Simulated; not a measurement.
# Y2C2I2HfP, r2SCAN: a self-consistent calculation at fixed positions

Program: an electronic-structure code (development build), plane waves with its own PAW datasets. The cell is a stack of two films. It was generated, and needn't be a real material.

## Input

Lengths are in Å, energies in eV and positions fractional. Keys for the starting density, mixing and convergence are left out.

```yaml
crystal:
  lattice:
    - [3.991744, 0.016704, 0.005672]
    - [-1.90669, -3.422958, 0.016004]
    - [0.020737, -0.080397, 14.600041]
  atoms:
    - { symbol: "Y", position: [0.449689, 0.82657, 0.277143] }
    - { symbol: "Y", position: [0.945356, 0.572256, 0.494031] }
    - { symbol: C, position: [0.010965, 0.132755, 0.354348] }
    - { symbol: C, position: [0.360163, 0.294718, 0.40771] }
    - { symbol: I, position: [0.598736, 0.891562, 0.636388] }
    - { symbol: I, position: [0.84062, 0.526594, 0.125277] }
    - { symbol: Hf, position: [0.18804, 0.42947, 0.947915] }
    - { symbol: P, position: [0.499275, 0.122923, 0.835669] }
kpoints:
  mp_grid: { grid: [5, 5, 2], shift: [0.0, 0.5, 0.5] }
magnetization:
  spin_polarized: false
scf:
  occupations: { method: fermi_dirac }
  lower_state_search: "off"
hamiltonian:
  pseudopotentials: { kind: paw }
  xc: r2scan
basis:
  ecutwfc: 500
```

## Result

- Free energy: -39775.0164 eV per cell, -4971.8770 eV per atom (its zero depends on the PAW datasets)
- Energy extrapolated to zero smearing: -39774.9581 eV per cell
- Valence electrons: 95
- k-points at the start of the run: 25
- Spin: not polarised

Electrons near each atom are the smooth valence density's integral over a sphere (radii in Å: Y 1.40, C 1.06, I 1.40, Hf 1.40, P 1.39). The spheres may overlap, only waves up to 11 Å⁻¹ are summed, and the values aren't ionic charges.

| Atom | Electrons |
|---|---|
| Y 1 | 8.93 |
| Y 2 | 8.81 |
| C 3 | 3.95 |
| C 4 | 3.93 |
| I 5 | 15.18 |
| I 6 | 15.19 |
| Hf 7 | 23.63 |
| P 8 | 4.25 |

Long-wave Fourier components of the smooth valence density, as its integral over the cell times exp(-iG·r), in electrons:

| h k l | d, Å | Re | Im |
|---|---|---|---|
| 0 0 1 | 14.599 | 9.36 | -2.89 |
| 0 0 2 | 7.300 | 15.6 | -1.27 |
| 0 0 3 | 4.866 | 10.0 | 17.5 |
| 0 0 4 | 3.650 | -12.8 | 17.6 |
| 1 0 0 | 3.479 | 2.57 | -3.20 |
| 0 1 0 | 3.415 | -19.0 | 2.70 |
| 1 -1 0 | 3.413 | -12.0 | 18.2 |
| 1 0 1 | 3.390 | 15.5 | -20.5 |
| 1 0 -1 | 3.378 | 6.59 | -7.23 |
| 0 1 1 | 3.333 | -21.6 | -5.07 |
| 1 -1 -1 | 3.326 | 15.6 | 4.32 |
| 1 -1 1 | 3.321 | -14.4 | 7.04 |
| 0 1 -1 | 3.317 | -25.9 | -18.1 |
| 1 0 2 | 3.150 | 43.2 | -6.57 |

This state isn't known to be the ground state.
